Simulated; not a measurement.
# Sn2Rb2TiTa, r2SCAN: a self-consistent calculation at fixed positions

Program: an electronic-structure code (development build), plane waves with its own PAW datasets. The cell is a crystal's, with a point defect. It was generated, and needn't be a real material.

## Input

Lengths are in Å, energies in eV and positions fractional. Keys for the starting density, mixing and convergence are left out.

```yaml
crystal:
  lattice:
    - [4.764343, 0.050763, -0.008733]
    - [0.050763, 4.737689, -0.051915]
    - [-0.015619, -0.092846, 8.532106]
  atoms:
    - { symbol: Sn, position: [0.015173, 0.503177, 0.187016] }
    - { symbol: Sn, position: [0.435684, 0.979109, 0.836645] }
    - { symbol: Rb, position: [0.998774, 0.494696, 0.690406] }
    - { symbol: Rb, position: [0.495497, 0.973603, 0.33739] }
    - { symbol: Ti, position: [0.957612, 0.045909, 0.983572] }
    - { symbol: Ta, position: [0.475964, 0.5192, 0.995219] }
kpoints:
  mp_grid: { grid: [4, 4, 2], shift: [0.0, 0.0, 0.5] }
magnetization:
  spin_polarized: false
scf:
  occupations: { method: methfessel_paxton, width: 0.0269 }
  lower_state_search: "off"
hamiltonian:
  pseudopotentials: { kind: paw }
  xc: r2scan
basis:
  ecutwfc: 500
```

## Result

- Free energy: -31080.1826 eV per cell, -5180.0304 eV per atom (its zero depends on the PAW datasets)
- Energy extrapolated to zero smearing: -31080.1828 eV per cell
- Valence electrons: 71
- k-points at the start of the run: 16
- Spin: not polarised

Electrons near each atom are the smooth valence density's integral over a sphere (radii in Å: Sn 1.40, Rb 1.40, Ti 1.40, Ta 1.40). The spheres may overlap, only waves up to 11 Å⁻¹ are summed, and the values aren't ionic charges.

| Atom | Electrons |
|---|---|
| Sn 1 | 12.43 |
| Sn 2 | 12.64 |
| Rb 3 | 7.52 |
| Rb 4 | 7.49 |
| Ti 5 | 10.71 |
| Ta 6 | 11.03 |

Long-wave Fourier components of the smooth valence density, as its integral over the cell times exp(-iG·r), in electrons:

| h k l | d, Å | Re | Im |
|---|---|---|---|
| 0 0 1 | 8.530 | 27.7 | 1.23 |
| 1 0 0 | 4.763 | 0.51 | -4.48 |
| 0 1 0 | 4.736 | -0.61 | 0.93 |
| 0 0 2 | 4.265 | -1.53 | 5.51 |
| 0 1 -1 | 4.179 | -0.04 | -9.98 |
| 1 0 -1 | 4.165 | -2.42 | 5.43 |
| 1 0 1 | 4.153 | 1.98 | -8.24 |
| 0 1 1 | 4.103 | 0.52 | 7.62 |
| 1 1 0 | 3.395 | -11.1 | -4.69 |
| 1 -1 0 | 3.323 | -13.3 | 5.04 |
| 0 1 -2 | 3.204 | 4.85 | -24.1 |
| 1 0 -2 | 3.183 | -5.46 | 22.2 |
| 1 1 -1 | 3.174 | 7.10 | -3.49 |
| 1 0 2 | 3.172 | -1.05 | -16.0 |

This state isn't known to be the ground state.
